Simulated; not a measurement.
# As2Co2La2, r2SCAN: a self-consistent calculation at fixed positions

Program: an electronic-structure code (development build), plane waves with its own PAW datasets. The cell is a known structure type with other elements put in, then strained and with its atoms displaced. It was generated, and needn't be a real material.

## Input

Lengths are in Å, energies in eV and positions fractional. Keys for the starting density, mixing and convergence are left out.

```yaml
crystal:
  lattice:
    - [4.160044, 0.011151, -0.017887]
    - [0.011151, 4.134386, 0.020584]
    - [-0.032782, 0.037724, 7.545237]
  atoms:
    - { symbol: As, position: [0.995299, 0.492558, 0.191259] }
    - { symbol: As, position: [0.493256, 0.994556, 0.799048] }
    - { symbol: Co, position: [0.983907, 0.005019, 0.996722] }
    - { symbol: Co, position: [0.48888, 0.512328, 0.000955] }
    - { symbol: La, position: [0.009244, 0.488026, 0.630472] }
    - { symbol: La, position: [0.497175, 0.99233, 0.367721] }
kpoints:
  mp_grid: { grid: [4, 4, 3], shift: [0.0, 0.0, 0.5] }
magnetization:
  spin_polarized: false
scf:
  occupations: { method: fermi_dirac, width: 0.0129 }
  lower_state_search: "off"
hamiltonian:
  pseudopotentials: { kind: paw }
  xc: r2scan
basis:
  ecutwfc: 500
```

## Result

- Free energy: -32524.5133 eV per cell, -5420.7522 eV per atom (its zero depends on the PAW datasets)
- Energy extrapolated to zero smearing: -32524.5100 eV per cell
- Valence electrons: 86
- k-points at the start of the run: 26
- Spin: not polarised

Electrons near each atom are the smooth valence density's integral over a sphere (radii in Å: As 1.40, Co 1.39, La 1.40). The spheres may overlap, only waves up to 11 Å⁻¹ are summed, and the values aren't ionic charges.

| Atom | Electrons |
|---|---|
| As 1 | 14.23 |
| As 2 | 14.21 |
| Co 3 | 16.46 |
| Co 4 | 16.46 |
| La 5 | 8.25 |
| La 6 | 8.25 |

Long-wave Fourier components of the smooth valence density, as its integral over the cell times exp(-iG·r), in electrons:

| h k l | d, Å | Re | Im |
|---|---|---|---|
| 0 0 1 | 7.545 | 29.2 | 0.45 |
| 1 0 0 | 4.160 | -0.05 | -0.18 |
| 0 1 0 | 4.134 | 0.06 | 0.34 |
| 0 0 2 | 3.772 | 9.00 | -0.71 |
| 1 0 -1 | 3.656 | -0.33 | 13.8 |
| 0 1 1 | 3.641 | -0.93 | 14.5 |
| 1 0 1 | 3.630 | 1.47 | -12.4 |
| 0 1 -1 | 3.610 | -0.21 | -13.2 |
| 1 1 0 | 2.940 | -2.40 | -1.07 |
| 1 -1 0 | 2.924 | -2.58 | 4.20 |
| 1 0 -2 | 2.807 | 0.55 | 18.8 |
| 0 1 2 | 2.801 | -1.68 | 20.1 |
| 1 0 2 | 2.783 | 0.97 | -17.5 |
| 0 1 -2 | 2.773 | 0.10 | -18.6 |

This state isn't known to be the ground state.
